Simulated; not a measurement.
# Ti2O2, PBE +U: a self-consistent calculation at fixed positions

Program: an electronic-structure code (development build), plane waves with its own PAW datasets. The cell is a known structure type with other elements put in, at an estimated volume. It was generated, and needn't be a real material.

## Input

Lengths are in Å, energies in eV and positions fractional. Keys for the starting density, mixing and convergence are left out.

```yaml
crystal:
  lattice:
    - [4.56042775, 2.28021388, 2.28021388]
    - [2.28021388, 4.56042775, 2.28021388]
    - [2.28021388, 2.28021388, 4.56042775]
  atoms:
    - { symbol: Ti, position: [0.0, 0.0, 0.0], spin: 2.0 }
    - { symbol: Ti, position: [0.5, 0.5, 0.5], spin: 2.0 }
    - { symbol: O, position: [0.25, 0.25, 0.25] }
    - { symbol: O, position: [0.75, 0.75, 0.75] }
kpoints:
  mp_grid: { grid: [6, 6, 6], shift: [0.5, 0.5, 0.5] }
magnetization:
  spin_polarized: true
scf:
  occupations: { method: gaussian, width: 0.0108 }
hamiltonian:
  pseudopotentials: { kind: paw }
  xc: pbe
  hubbard:
    projectors: all-electron-ortho-atomic
    sites: [{ species: Ti, l: d, u_eff: 2.97 }]
basis:
  ecutwfc: 420
```

## Result

- Free energy: -6133.9735 eV per cell, -1533.4934 eV per atom (its zero depends on the PAW datasets)
- Energy extrapolated to zero smearing: -6133.9735 eV per cell
- Valence electrons: 36
- k-points at the start of the run: 108 (the crystal's symmetry wasn't imposed)
- Spin: collinear
- Total spin moment of the cell: about 0.0 μB

Electrons near each atom are the smooth valence density's integral over a sphere (radii in Å: Ti 1.40, O 0.95). The spheres may overlap, only waves up to 11 Å⁻¹ are summed, and the values aren't ionic charges. The spin moments are the program's own, from other spheres that don't overlap.

| Atom | Electrons | Spin moment, μB |
|---|---|---|
| Ti 1 | 10.89 | 1.37 |
| Ti 2 | 10.89 | -1.37 |
| O 3 | 5.70 | 0.00 |
| O 4 | 5.70 | 0.00 |

Long-wave Fourier components of the smooth valence density, as its integral over the cell times exp(-iG·r), in electrons:

| h k l | d, Å | Re | Im |
|---|---|---|---|
| 2 2 2 | 2.633 | 4.98 | 0.00 |
| 1 0 1 | 2.633 | 4.98 | 0.00 |
| 0 1 1 | 2.633 | 4.98 | 0.00 |
| 1 1 0 | 2.633 | 5.14 | 0.00 |
| 1 1 2 | 2.280 | 18.6 | 0.00 |
| 1 2 1 | 2.280 | 18.6 | 0.00 |
| 2 1 1 | 2.280 | 18.6 | 0.00 |
| 3 2 3 | 1.612 | 11.0 | 0.00 |
| 2 3 3 | 1.612 | 11.0 | 0.00 |
| 3 3 2 | 1.612 | 11.4 | 0.00 |
| 0 1 -1 | 1.612 | 11.4 | 0.00 |
| 1 -1 0 | 1.612 | 11.0 | 0.00 |
| 1 0 -1 | 1.612 | 11.4 | 0.00 |
| 3 4 3 | 1.375 | 2.15 | 0.00 |

This state isn't known to be the ground state.
